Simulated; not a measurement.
# GeCd2Br6, Hartree-Fock: a self-consistent calculation at fixed positions

Program: an electronic-structure code (development build), plane waves with its own PAW datasets. The cell is a known structure type with other elements put in, at an estimated volume. It was generated, and needn't be a real material.

## Input

Lengths are in Å, energies in eV and positions fractional. Keys for the starting density, mixing and convergence are left out.

```yaml
crystal:
  lattice:
    - [0.0, 5.108644, 5.108644]
    - [5.108644, 0.0, 5.108644]
    - [5.108644, 5.108644, 0.0]
  atoms:
    - { symbol: Ge, position: [0.0, 0.0, 0.0] }
    - { symbol: Cd, position: [0.25, 0.25, 0.25] }
    - { symbol: Cd, position: [0.75, 0.75, 0.75] }
    - { symbol: Br, position: [0.8, 0.2, 0.2] }
    - { symbol: Br, position: [0.2, 0.8, 0.2] }
    - { symbol: Br, position: [0.2, 0.8, 0.8] }
    - { symbol: Br, position: [0.8, 0.2, 0.8] }
    - { symbol: Br, position: [0.2, 0.2, 0.8] }
    - { symbol: Br, position: [0.8, 0.8, 0.2] }
kpoints:
  mp_grid: { grid: [2, 2, 2], shift: [0, 0, 0] }
magnetization:
  spin_polarized: false
scf:
  occupations: { method: fermi_dirac }
hamiltonian:
  pseudopotentials: { kind: paw }
  xc: hf
basis:
  ecutwfc: 420
```

## Result

The hybrid ran on the mesh above. Its free energy and density were then corrected to a 3×3×3 mesh, by adding the change that a PBE run showed between the two meshes.

- Free energy: -37102.4178 eV per cell, -4122.4909 eV per atom (its zero depends on the PAW datasets)
- Valence electrons: 96
- k-points at the start of the run: 3
- Spin: not polarised

Electrons near each atom are the smooth valence density's integral over a sphere (radii in Å: Ge 1.40, Cd 1.40, Br 1.40). The spheres may overlap, only waves up to 11 Å⁻¹ are summed, and the values aren't ionic charges.

| Atom | Electrons |
|---|---|
| Ge 1 | 15.79 |
| Cd 2 | 18.32 |
| Cd 3 | 18.32 |
| Br 4 | 6.60 |
| Br 5 | 6.60 |
| Br 6 | 6.60 |
| Br 7 | 6.60 |
| Br 8 | 6.60 |
| Br 9 | 6.60 |

Long-wave Fourier components of the smooth valence density, as its integral over the cell times exp(-iG·r), in electrons:

| h k l | d, Å | Re | Im |
|---|---|---|---|
| 0 0 1 | 5.899 | 22.6 | 0.00 |
| 0 1 0 | 5.899 | 22.6 | 0.00 |
| 1 0 0 | 5.899 | 22.6 | 0.00 |
| 1 1 1 | 5.899 | 22.6 | 0.00 |
| 0 1 1 | 5.109 | -9.65 | 0.00 |
| 1 0 1 | 5.109 | -9.65 | 0.00 |
| 1 1 0 | 5.109 | -9.65 | 0.00 |
| 0 1 -1 | 3.612 | 35.3 | 0.00 |
| 1 0 -1 | 3.612 | 35.3 | 0.00 |
| 1 1 2 | 3.612 | 35.3 | 0.00 |
| 1 -1 0 | 3.612 | 35.3 | 0.00 |
| 1 2 1 | 3.612 | 35.3 | 0.00 |
| 2 1 1 | 3.612 | 35.3 | 0.00 |
| 0 1 2 | 3.081 | 8.53 | 0.00 |

This state isn't known to be the ground state.
